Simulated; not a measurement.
# BaMoP2O8, a composed functional: a self-consistent calculation at fixed positions

Program: an electronic-structure code (development build), plane waves with its own PAW datasets. The cell is a slab in vacuum. It was generated, and needn't be a real material.

## Input

Lengths are in Å, energies in eV and positions fractional. Keys for the starting density, mixing and convergence are left out.

```yaml
crystal:
  lattice:
    - [5.001861, 0.0, 0.0]
    - [2.076619, 4.596399, 0.0]
    - [0.0, 0.0, 23.55107703]
  atoms:
    - { symbol: Ba, position: [0.043522, 0.982083, 0.39617598] }
    - { symbol: Mo, position: [0.048953, 0.056262, 0.5582672] }
    - { symbol: P, position: [0.67404, 0.718592, 0.63908232] }
    - { symbol: P, position: [0.419776, 0.418222, 0.48399582] }
    - { symbol: O, position: [0.340897, 0.818903, 0.61462046] }
    - { symbol: O, position: [0.268105, 0.794975, 0.49756351] }
    - { symbol: O, position: [0.763677, 0.304246, 0.49645916] }
    - { symbol: O, position: [0.837567, 0.344695, 0.61637125] }
    - { symbol: O, position: [0.842679, 0.809291, 0.5843044] }
    - { symbol: O, position: [0.271967, 0.2827, 0.53392693] }
    - { symbol: O, position: [0.70251, 0.679941, 0.36091768] }
    - { symbol: O, position: [0.314157, 0.338903, 0.43056543] }
kpoints:
  mp_grid: { grid: [4, 4, 1], shift: [0.0, 0.5, 0.0] }
magnetization:
  spin_polarized: false
scf:
  occupations: { method: methfessel_paxton, width: 0.2374 }
  lower_state_search: "off"
hamiltonian:
  pseudopotentials: { kind: paw }
  xc: { exchange: { pbe: 0.5, rpbe: 0.5 }, correlation: pbe }
efield:
  axis: 3
  dipole_correction: true
basis:
  ecutwfc: 420
```

## Result

- Free energy: -16975.9508 eV per cell, -1414.6626 eV per atom (its zero depends on the PAW datasets)
- Energy extrapolated to zero smearing: -16975.9332 eV per cell
- Valence electrons: 82
- k-points at the start of the run: 8
- Spin: not polarised

Electrons near each atom are the smooth valence density's integral over a sphere (radii in Å: Ba 1.40, Mo 1.40, P 1.39, O 0.95). The spheres may overlap, only waves up to 11 Å⁻¹ are summed, and the values aren't ionic charges.

| Atom | Electrons |
|---|---|
| Ba 1 | 7.31 |
| Mo 2 | 13.06 |
| P 3 | 6.07 |
| P 4 | 8.21 |
| O 5 | 5.81 |
| O 6 | 5.77 |
| O 7 | 5.84 |
| O 8 | 5.68 |
| O 9 | 5.73 |
| O 10 | 5.79 |
| O 11 | 5.34 |
| O 12 | 5.88 |

Long-wave Fourier components of the smooth valence density, as its integral over the cell times exp(-iG·r), in electrons:

| h k l | d, Å | Re | Im |
|---|---|---|---|
| 0 0 1 | 23.551 | -69.8 | 7.14 |
| 0 0 2 | 11.775 | 40.1 | -12.2 |
| 0 0 3 | 7.850 | -8.70 | 13.9 |
| 0 0 4 | 5.888 | -10.4 | -12.3 |
| 0 0 5 | 4.710 | 13.0 | 8.45 |
| 0 1 0 | 4.596 | 6.96 | -0.68 |
| 1 0 0 | 4.558 | 9.75 | -3.84 |
| 0 1 1 | 4.511 | -6.81 | 6.68 |
| 0 1 -1 | 4.511 | -5.91 | 0.58 |
| 1 0 1 | 4.475 | -9.93 | 8.98 |
| 1 0 -1 | 4.475 | -7.60 | 3.41 |
| 0 1 2 | 4.282 | 5.65 | -15.8 |
| 0 1 -2 | 4.282 | 3.17 | -4.20 |
| 1 0 2 | 4.251 | 8.21 | -16.7 |

This state isn't known to be the ground state.
